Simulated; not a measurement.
# Ca10C10N20, r2SCAN: a self-consistent calculation at fixed positions

Program: an electronic-structure code (development build), plane waves with its own PAW datasets. The cell is a slab in vacuum. It was generated, and needn't be a real material.

## Input

Lengths are in Å, energies in eV and positions fractional. Keys for the starting density, mixing and convergence are left out.

```yaml
crystal:
  lattice:
    - [5.223974, 0.0, 0.0]
    - [-1.403849, 3.578586, 0.0]
    - [0.0, 0.0, 40.721897]
  atoms:
    - { symbol: Ca, position: [0.082371, 0.803, 0.035241] }
    - { symbol: Ca, position: [0.269316, 0.367653, 0.113082] }
    - { symbol: Ca, position: [0.41926, 0.945719, 0.192056] }
    - { symbol: Ca, position: [0.59129, 0.463165, 0.274089] }
    - { symbol: Ca, position: [0.691845, 0.968004, 0.353127] }
    - { symbol: Ca, position: [0.909124, 0.57872, 0.434175] }
    - { symbol: Ca, position: [0.066842, 0.08975, 0.514084] }
    - { symbol: Ca, position: [0.211024, 0.560407, 0.593004] }
    - { symbol: Ca, position: [0.363738, 0.1833, 0.674833] }
    - { symbol: Ca, position: [0.519268, 0.659374, 0.756372] }
    - { symbol: C, position: [0.661437, 0.108524, 0.073216] }
    - { symbol: C, position: [0.82418, 0.634633, 0.153589] }
    - { symbol: C, position: [0.957538, 0.209255, 0.231005] }
    - { symbol: C, position: [0.135249, 0.709406, 0.315535] }
    - { symbol: C, position: [0.292892, 0.265502, 0.392924] }
    - { symbol: C, position: [0.479184, 0.814537, 0.475387] }
    - { symbol: C, position: [0.613331, 0.338628, 0.553322] }
    - { symbol: C, position: [0.795244, 0.854475, 0.635006] }
    - { symbol: C, position: [0.922266, 0.439268, 0.716289] }
    - { symbol: C, position: [0.110251, 0.978182, 0.797377] }
    - { symbol: "N", position: [0.142576, 0.369307, 0.003572] }
    - { symbol: "N", position: [0.28473, 0.904267, 0.082866] }
    - { symbol: "N", position: [0.487017, 0.485331, 0.161533] }
    - { symbol: "N", position: [0.637996, 0.966452, 0.243018] }
    - { symbol: "N", position: [0.81154, 0.583147, 0.327507] }
    - { symbol: "N", position: [0.968204, 0.083385, 0.398927] }
    - { symbol: "N", position: [0.075115, 0.558478, 0.487476] }
    - { symbol: "N", position: [0.282386, 0.128393, 0.567597] }
    - { symbol: "N", position: [0.43844, 0.717339, 0.6432] }
    - { symbol: "N", position: [0.561619, 0.22089, 0.726095] }
    - { symbol: "N", position: [0.021638, 0.294617, 0.067388] }
    - { symbol: "N", position: [0.162997, 0.82278, 0.144707] }
    - { symbol: "N", position: [0.342941, 0.326342, 0.224117] }
    - { symbol: "N", position: [0.53114, 0.897929, 0.306756] }
    - { symbol: "N", position: [0.682668, 0.441576, 0.389237] }
    - { symbol: "N", position: [0.787616, 0.898654, 0.460778] }
    - { symbol: "N", position: [0.986316, 0.524717, 0.540779] }
    - { symbol: "N", position: [0.162282, 0.082204, 0.628196] }
    - { symbol: "N", position: [0.31852, 0.691841, 0.704495] }
    - { symbol: "N", position: [0.486785, 0.180636, 0.783666] }
kpoints:
  mp_grid: { grid: [4, 5, 1], shift: [0.0, 0.5, 0.0] }
magnetization:
  spin_polarized: false
scf:
  occupations: { method: fermi_dirac }
  lower_state_search: "off"
hamiltonian:
  pseudopotentials: { kind: paw }
  xc: r2scan
basis:
  ecutwfc: 500
```

## Result

- Free energy: -28362.4236 eV per cell, -709.0606 eV per atom (its zero depends on the PAW datasets)
- Energy extrapolated to zero smearing: -28362.2241 eV per cell
- Valence electrons: 240
- k-points at the start of the run: 11
- Spin: not polarised

Electrons near each atom are the smooth valence density's integral over a sphere (radii in Å: Ca 1.40, C 1.06, N 1.02). The spheres may overlap, only waves up to 11 Å⁻¹ are summed, and the values aren't ionic charges.

| Atom | Electrons |
|---|---|
| Ca 1 | 8.77 |
| Ca 2 | 8.85 |
| Ca 3 | 8.83 |
| Ca 4 | 8.71 |
| Ca 5 | 9.00 |
| Ca 6 | 9.07 |
| Ca 7 | 8.91 |
| Ca 8 | 8.82 |
| Ca 9 | 8.89 |
| Ca 10 | 8.81 |
| C 11 | 3.17 |
| C 12 | 3.34 |
| C 13 | 3.24 |
| C 14 | 3.22 |
| C 15 | 3.32 |
| C 16 | 3.24 |
| C 17 | 3.19 |
| C 18 | 3.18 |
| C 19 | 3.10 |
| C 20 | 2.95 |
| N 21 | 4.33 |
| N 22 | 4.58 |
| N 23 | 4.68 |
| N 24 | 4.64 |
| N 25 | 4.66 |
| N 26 | 4.67 |
| N 27 | 4.55 |
| N 28 | 4.65 |
| N 29 | 4.55 |
| N 30 | 4.56 |
| N 31 | 4.56 |
| N 32 | 4.63 |
| N 33 | 4.53 |
| N 34 | 4.59 |
| N 35 | 4.53 |
| N 36 | 4.72 |
| N 37 | 4.54 |
| N 38 | 4.57 |
| N 39 | 4.50 |
| N 40 | 4.49 |

Long-wave Fourier components of the smooth valence density, as its integral over the cell times exp(-iG·r), in electrons:

| h k l | d, Å | Re | Im |
|---|---|---|---|
| 0 0 1 | 40.722 | -44.7 | -32.5 |
| 0 0 2 | 20.361 | -13.9 | -41.8 |
| 0 0 3 | 13.574 | 7.66 | -29.5 |
| 0 0 4 | 10.181 | 8.40 | -8.56 |
| 0 0 5 | 8.144 | 0.32 | 1.85 |
| 0 0 6 | 6.787 | -5.26 | -4.91 |
| 0 0 7 | 5.817 | -6.80 | -8.31 |
| 0 0 8 | 5.090 | 1.90 | -7.87 |
| 1 0 0 | 4.863 | -7.98 | -22.9 |
| 1 0 1 | 4.829 | 12.8 | -18.1 |
| 1 0 -1 | 4.829 | -25.1 | -12.6 |
| 1 0 2 | 4.730 | 9.03 | -5.51 |
| 1 0 -2 | 4.730 | 106 | -16.8 |
| 1 0 3 | 4.578 | -1.06 | -0.62 |

This state isn't known to be the ground state.
